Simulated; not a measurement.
# Rb4Cd2Na2O8, r2SCAN: a self-consistent calculation at fixed positions

Program: an electronic-structure code (development build), plane waves with its own PAW datasets. The cell is a known structure type with other elements put in, then strained and with its atoms displaced. It was generated, and needn't be a real material.

## Input

Lengths are in Å, energies in eV and positions fractional. Keys for the starting density, mixing and convergence are left out.

```yaml
crystal:
  lattice:
    - [6.151731, 0.060193, -0.037018]
    - [0.06095, 6.23002, -0.195202]
    - [-0.370465, -0.262369, 7.932647]
  atoms:
    - { symbol: Rb, position: [0.286068, 0.269157, 0.521603] }
    - { symbol: Rb, position: [0.688514, 0.725797, 0.4873] }
    - { symbol: Rb, position: [0.83537, 0.268562, 0.816527] }
    - { symbol: Rb, position: [0.132503, 0.740705, 0.190916] }
    - { symbol: Cd, position: [0.809551, 0.264145, 0.261229] }
    - { symbol: Cd, position: [0.21777, 0.749568, 0.743158] }
    - { symbol: Na, position: [0.337642, 0.2319, 0.017744] }
    - { symbol: Na, position: [0.633257, 0.743353, 0.981472] }
    - { symbol: O, position: [0.790815, 0.240055, 0.476641] }
    - { symbol: O, position: [0.199333, 0.739518, 0.521968] }
    - { symbol: O, position: [0.056146, 0.257165, 0.191844] }
    - { symbol: O, position: [0.961633, 0.76062, 0.825439] }
    - { symbol: O, position: [0.632484, 0.991304, 0.169184] }
    - { symbol: O, position: [0.336964, 0.523663, 0.814079] }
    - { symbol: O, position: [0.340334, 0.960337, 0.833422] }
    - { symbol: O, position: [0.649953, 0.458208, 0.163616] }
kpoints:
  mp_grid: { grid: [3, 3, 3], shift: [0.0, 0.0, 0.0] }
magnetization:
  spin_polarized: false
scf:
  occupations: { method: fermi_dirac }
  lower_state_search: "off"
hamiltonian:
  pseudopotentials: { kind: paw }
  xc: r2scan
basis:
  ecutwfc: 500
```

## Result

- Free energy: -37155.1321 eV per cell, -2322.1958 eV per atom (its zero depends on the PAW datasets)
- Energy extrapolated to zero smearing: -37154.8810 eV per cell
- Valence electrons: 142
- k-points at the start of the run: 14
- Spin: not polarised

Electrons near each atom are the smooth valence density's integral over a sphere (radii in Å: Rb 1.40, Cd 1.40, Na 1.40, O 0.95). The spheres may overlap, only waves up to 11 Å⁻¹ are summed, and the values aren't ionic charges.

| Atom | Electrons |
|---|---|
| Rb 1 | 7.48 |
| Rb 2 | 7.46 |
| Rb 3 | 7.46 |
| Rb 4 | 7.47 |
| Cd 5 | 21.04 |
| Cd 6 | 21.75 |
| Na 7 | 8.39 |
| Na 8 | 8.48 |
| O 9 | 5.72 |
| O 10 | 5.72 |
| O 11 | 5.86 |
| O 12 | 5.72 |
| O 13 | 5.52 |
| O 14 | 5.79 |
| O 15 | 5.86 |
| O 16 | 5.71 |

Long-wave Fourier components of the smooth valence density, as its integral over the cell times exp(-iG·r), in electrons:

| h k l | d, Å | Re | Im |
|---|---|---|---|
| 0 0 1 | 7.918 | 9.45 | 0.24 |
| 0 1 0 | 6.220 | -3.99 | 1.23 |
| 1 0 0 | 6.143 | 5.41 | -2.49 |
| 0 1 -1 | 5.050 | 39.2 | 0.53 |
| 1 0 -1 | 4.980 | -44.8 | 2.61 |
| 0 1 1 | 4.746 | -33.6 | 1.83 |
| 1 0 1 | 4.736 | 28.4 | -3.47 |
| 1 1 0 | 4.407 | 25.3 | -5.54 |
| 1 -1 0 | 4.335 | -28.0 | 1.74 |
| 1 1 -1 | 3.993 | 0.71 | -5.75 |
| 0 0 2 | 3.959 | -21.4 | 0.65 |
| 1 -1 1 | 3.815 | 17.0 | -2.99 |
| 1 -1 -1 | 3.790 | -0.39 | -1.62 |
| 1 1 1 | 3.723 | -22.0 | 2.19 |

This state isn't known to be the ground state.
